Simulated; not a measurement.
# Rh3In3Gd2, a composed functional: a self-consistent calculation at fixed positions

Program: an electronic-structure code (development build), plane waves with its own PAW datasets. The cell is a crystal's, with a point defect. It was generated, and needn't be a real material.

## Input

Lengths are in Å, energies in eV and positions fractional. Keys for the starting density, mixing and convergence are left out.

```yaml
crystal:
  lattice:
    - [7.205239, -0.042257, -0.248661]
    - [-3.639216, 6.594502, -0.144409]
    - [-0.130532, -0.162896, 3.883133]
  atoms:
    - { symbol: Rh, position: [0.331766, 0.654999, 0.949206] }
    - { symbol: Rh, position: [0.711209, 0.370501, 0.035822] }
    - { symbol: Rh, position: [0.983256, 0.986279, 0.514273] }
    - { symbol: In, position: [0.210713, 0.966853, 0.030344] }
    - { symbol: In, position: [0.730416, 0.737278, 0.939402] }
    - { symbol: In, position: [0.988741, 0.20576, 0.054214] }
    - { symbol: Gd, position: [0.608296, 0.014331, 0.558346] }
    - { symbol: Gd, position: [0.363826, 0.393025, 0.454867] }
kpoints:
  mp_grid: { grid: [3, 3, 5], shift: [0.0, 0.5, 0.0] }
magnetization:
  spin_polarized: false
scf:
  occupations: { method: fermi_dirac, width: 0.0616 }
  lower_state_search: "off"
hamiltonian:
  pseudopotentials: { kind: paw }
  xc: { exchange: b88, correlation: pbe }
basis:
  ecutwfc: 420
```

## Result

- Free energy: -54820.9136 eV per cell, -6852.6142 eV per atom (its zero depends on the PAW datasets)
- Energy extrapolated to zero smearing: -54820.6053 eV per cell
- Valence electrons: 126
- k-points at the start of the run: 23
- Spin: not polarised

Electrons near each atom are the smooth valence density's integral over a sphere (radii in Å: Rh 1.40, In 1.40, Gd 1.40). The spheres may overlap, only waves up to 11 Å⁻¹ are summed, and the values aren't ionic charges.

| Atom | Electrons |
|---|---|
| Rh 1 | 16.16 |
| Rh 2 | 16.01 |
| Rh 3 | 16.63 |
| In 4 | 11.62 |
| In 5 | 11.70 |
| In 6 | 11.85 |
| Gd 7 | 15.92 |
| Gd 8 | 15.98 |

Long-wave Fourier components of the smooth valence density, as its integral over the cell times exp(-iG·r), in electrons:

| h k l | d, Å | Re | Im |
|---|---|---|---|
| 0 1 0 | 6.556 | 12.7 | -5.58 |
| 1 -1 0 | 6.348 | 16.6 | 12.9 |
| 1 0 0 | 6.264 | -5.69 | 2.23 |
| 0 0 1 | 3.866 | 13.9 | 1.94 |
| 1 -2 0 | 3.761 | 5.85 | -2.00 |
| 1 1 0 | 3.709 | 25.5 | 0.00 |
| 2 -1 0 | 3.596 | 24.8 | -10.3 |
| 0 1 -1 | 3.459 | -6.31 | 4.79 |
| 1 0 -1 | 3.447 | 8.42 | 6.93 |
| 1 -1 -1 | 3.332 | -8.83 | -4.63 |
| 0 2 0 | 3.278 | 12.5 | 9.36 |
| 1 -1 1 | 3.273 | -20.9 | -11.1 |
| 0 1 1 | 3.215 | -29.4 | 13.9 |
| 2 -2 0 | 3.174 | 6.87 | -1.10 |

This state isn't known to be the ground state.
